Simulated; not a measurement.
# Na3Pd3Sb2, PBE: a self-consistent calculation at fixed positions

Program: an electronic-structure code (development build), plane waves with its own PAW datasets. The cell is a known structure type with other elements put in, then strained and with its atoms displaced. It was generated, and needn't be a real material.

## Input

Lengths are in Å, energies in eV and positions fractional. Keys for the starting density, mixing and convergence are left out.

```yaml
crystal:
  lattice:
    - [5.383984, -0.185195, -0.084097]
    - [-2.852376, 4.772768, 0.087815]
    - [-2.842784, 1.713818, 6.432104]
  atoms:
    - { symbol: Na, position: [0.532253, 0.537772, 0.510319] }
    - { symbol: Pd, position: [0.473825, 0.987178, 0.004332] }
    - { symbol: Pd, position: [0.002678, 0.529734, 0.998583] }
    - { symbol: Pd, position: [0.518008, 0.516631, 0.986756] }
    - { symbol: Sb, position: [0.22725, 0.769095, 0.704328] }
    - { symbol: Sb, position: [0.706376, 0.246586, 0.268868] }
    - { symbol: Na, position: [0.110948, 0.885083, 0.239586] }
    - { symbol: Na, position: [0.919081, 0.059008, 0.756152] }
kpoints:
  mp_grid: { grid: [4, 4, 3], shift: [0.0, 0.5, 0.0] }
magnetization:
  spin_polarized: false
scf:
  occupations: { method: fermi_dirac }
  lower_state_search: "off"
hamiltonian:
  pseudopotentials: { kind: paw }
  xc: pbe
basis:
  ecutwfc: 420
```

## Result

- Free energy: -38346.2433 eV per cell, -4793.2804 eV per atom (its zero depends on the PAW datasets)
- Energy extrapolated to zero smearing: -38346.1959 eV per cell
- Valence electrons: 111
- k-points at the start of the run: 24
- Spin: not polarised

Electrons near each atom are the smooth valence density's integral over a sphere (radii in Å: Na 1.40, Pd 1.40, Sb 1.40). The spheres may overlap, only waves up to 11 Å⁻¹ are summed, and the values aren't ionic charges.

| Atom | Electrons |
|---|---|
| Na 1 | 8.25 |
| Pd 2 | 17.70 |
| Pd 3 | 17.72 |
| Pd 4 | 17.84 |
| Sb 5 | 13.53 |
| Sb 6 | 13.75 |
| Na 7 | 8.51 |
| Na 8 | 8.42 |

Long-wave Fourier components of the smooth valence density, as its integral over the cell times exp(-iG·r), in electrons:

| h k l | d, Å | Re | Im |
|---|---|---|---|
| 0 0 1 | 6.372 | 36.1 | 1.16 |
| 1 -1 -1 | 4.696 | -3.99 | -9.43 |
| 0 1 0 | 4.519 | -7.34 | 9.48 |
| 1 0 0 | 4.388 | -10.7 | -0.95 |
| 1 -1 0 | 4.230 | -22.4 | -10.9 |
| 0 1 1 | 4.227 | -20.9 | 2.18 |
| 1 0 -1 | 4.117 | -18.4 | -4.95 |
| 1 -1 -2 | 3.449 | 8.02 | -1.95 |
| 0 1 -1 | 3.311 | 6.47 | 1.40 |
| 1 0 1 | 3.259 | 5.12 | 2.79 |
| 0 0 2 | 3.186 | 12.7 | -2.56 |
| 0 1 2 | 2.985 | -22.0 | 2.52 |
| 1 0 -2 | 2.945 | -19.2 | 2.25 |
| 1 -1 1 | 2.940 | -25.7 | 2.54 |

This state isn't known to be the ground state.
